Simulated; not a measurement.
# CuMg, PBE: a self-consistent calculation at fixed positions

Program: an electronic-structure code (development build), plane waves with its own PAW datasets. The system is an isolated atom, molecule or cluster in a periodic box.

## Input

Lengths are in Å, energies in eV and positions fractional. Keys for the starting density, mixing and convergence are left out.

```yaml
crystal:
  lattice:
    - [9.875811, 0.0, 0.0]
    - [0.0, 10.448975, 0.0]
    - [0.0, 0.0, 9.90413]
  atoms:
    - { symbol: Cu, position: [0.512574, 0.065092, 0.273792] }
    - { symbol: Mg, position: [0.270912, 0.959093, 0.117041] }
kpoints:
  mp_grid: { grid: [1, 1, 1], shift: [0.0, 0.0, 0.0] }
magnetization:
  spin_polarized: false
scf:
  occupations: { method: fermi_dirac }
  lower_state_search: "off"
hamiltonian:
  pseudopotentials: { kind: paw }
  xc: pbe
basis:
  ecutwfc: 420
```

## Result

- Free energy: -8544.6805 eV per cell, -4272.3402 eV per atom (its zero depends on the PAW datasets)
- Energy extrapolated to zero smearing: -8544.6094 eV per cell
- Valence electrons: 29
- k-points at the start of the run: 1
- Spin: not polarised

Electrons near each atom are the smooth valence density's integral over a sphere (radii in Å: Cu 1.40, Mg 1.40). The spheres may overlap, only waves up to 11 Å⁻¹ are summed, and the values aren't ionic charges.

| Atom | Electrons |
|---|---|
| Cu 1 | 17.99 |
| Mg 2 | 8.66 |

Long-wave Fourier components of the smooth valence density, as its integral over the cell times exp(-iG·r), in electrons:

| h k l | d, Å | Re | Im |
|---|---|---|---|
| 0 1 0 | 10.449 | 26.2 | -4.99 |
| 0 0 1 | 9.904 | 4.22 | -24.7 |
| 1 0 0 | 9.876 | -19.8 | -7.87 |
| 0 1 1 | 7.188 | -1.53 | -19.5 |
| 0 1 -1 | 7.188 | 9.60 | 25.1 |
| 1 1 0 | 7.177 | -14.9 | -0.52 |
| 1 -1 0 | 7.177 | -20.5 | -14.3 |
| 1 0 1 | 6.993 | -2.83 | 11.8 |
| 1 0 -1 | 6.993 | 6.40 | -25.4 |
| 1 1 1 | 5.812 | 5.42 | 7.14 |
| 1 1 -1 | 5.812 | 0.80 | -22.3 |
| 1 -1 1 | 5.812 | -11.1 | 13.5 |
| 1 -1 -1 | 5.812 | 11.1 | -23.8 |
| 0 2 0 | 5.224 | 19.2 | -8.38 |

This state isn't known to be the ground state.
